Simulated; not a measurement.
# GdS2Rb, a composed functional: a self-consistent calculation at fixed positions

Program: an electronic-structure code (development build), plane waves with its own PAW datasets. The cell is strained, with displaced atoms. It was generated, and needn't be a real material.

## Input

Lengths are in Å, energies in eV and positions fractional. Keys for the starting density, mixing and convergence are left out.

```yaml
crystal:
  lattice:
    - [2.044268, 3.546579, -0.002191]
    - [-2.048975, 3.549297, -0.002088]
    - [-2.047597, 1.179413, 7.600177]
  atoms:
    - { symbol: Gd, position: [0.500011, 0.970481, 0.501624], spin: 7.0 }
    - { symbol: S, position: [0.260626, 0.517152, 0.681912], spin: 0.0 }
    - { symbol: S, position: [0.753517, 0.48792, 0.294975], spin: 0.0 }
    - { symbol: Rb, position: [0.010913, 0.044031, 0.998278], spin: 0.0 }
kpoints:
  mp_grid: { grid: [3, 3, 1], shift: [0, 0, 0] }
magnetization:
  spin_polarized: true
scf:
  occupations: { method: gaussian, width: 0.0635 }
hamiltonian:
  pseudopotentials: { kind: paw }
  xc:
    exchange: pbe
    correlation: pbe
    exx: { coeff: 0.31, omega: 0.21 }
basis:
  ecutwfc: 420
```

## Result

The hybrid ran on the mesh above. Its free energy and density were then corrected to a 5×5×3 mesh, by adding the change that a PBE run showed between the two meshes.

- Free energy: -14419.3674 eV per cell, -3604.8418 eV per atom (its zero depends on the PAW datasets)
- Valence electrons: 39
- k-points at the start of the run: 5
- Spin: collinear
- Total spin moment of the cell: about 7.0 μB

Electrons near each atom are the smooth valence density's integral over a sphere (radii in Å: Gd 1.40, S 1.32, Rb 1.40). The spheres may overlap, only waves up to 11 Å⁻¹ are summed, and the values aren't ionic charges. The spin moments are the program's own, from other spheres that don't overlap.

| Atom | Electrons | Spin moment, μB |
|---|---|---|
| Gd 1 | 15.60 | 6.97 |
| S 2 | 5.46 | -0.03 |
| S 3 | 5.41 | -0.03 |
| Rb 4 | 7.49 | 0.00 |

Long-wave Fourier components of the smooth valence density, as its integral over the cell times exp(-iG·r), in electrons:

| h k l | d, Å | Re | Im |
|---|---|---|---|
| 0 0 1 | 7.601 | -12.1 | -0.07 |
| 0 0 2 | 3.800 | 11.9 | -0.96 |
| 1 1 0 | 3.506 | -5.92 | -3.89 |
| 0 1 1 | 3.505 | -4.81 | -3.25 |
| 1 0 0 | 3.501 | -6.80 | -0.34 |
| 0 1 0 | 3.388 | 9.28 | 0.89 |
| 1 1 1 | 3.386 | 9.39 | 0.34 |
| 1 0 -1 | 3.385 | 10.1 | 0.45 |
| 1 1 -1 | 3.014 | 19.0 | -0.12 |
| 0 1 2 | 3.011 | 18.7 | 1.22 |
| 1 0 1 | 3.009 | 19.8 | -0.20 |
| 0 1 -1 | 2.801 | -3.89 | -3.18 |
| 1 0 -2 | 2.799 | -2.87 | -1.15 |
| 1 1 2 | 2.799 | -3.38 | -2.60 |

This state isn't known to be the ground state.
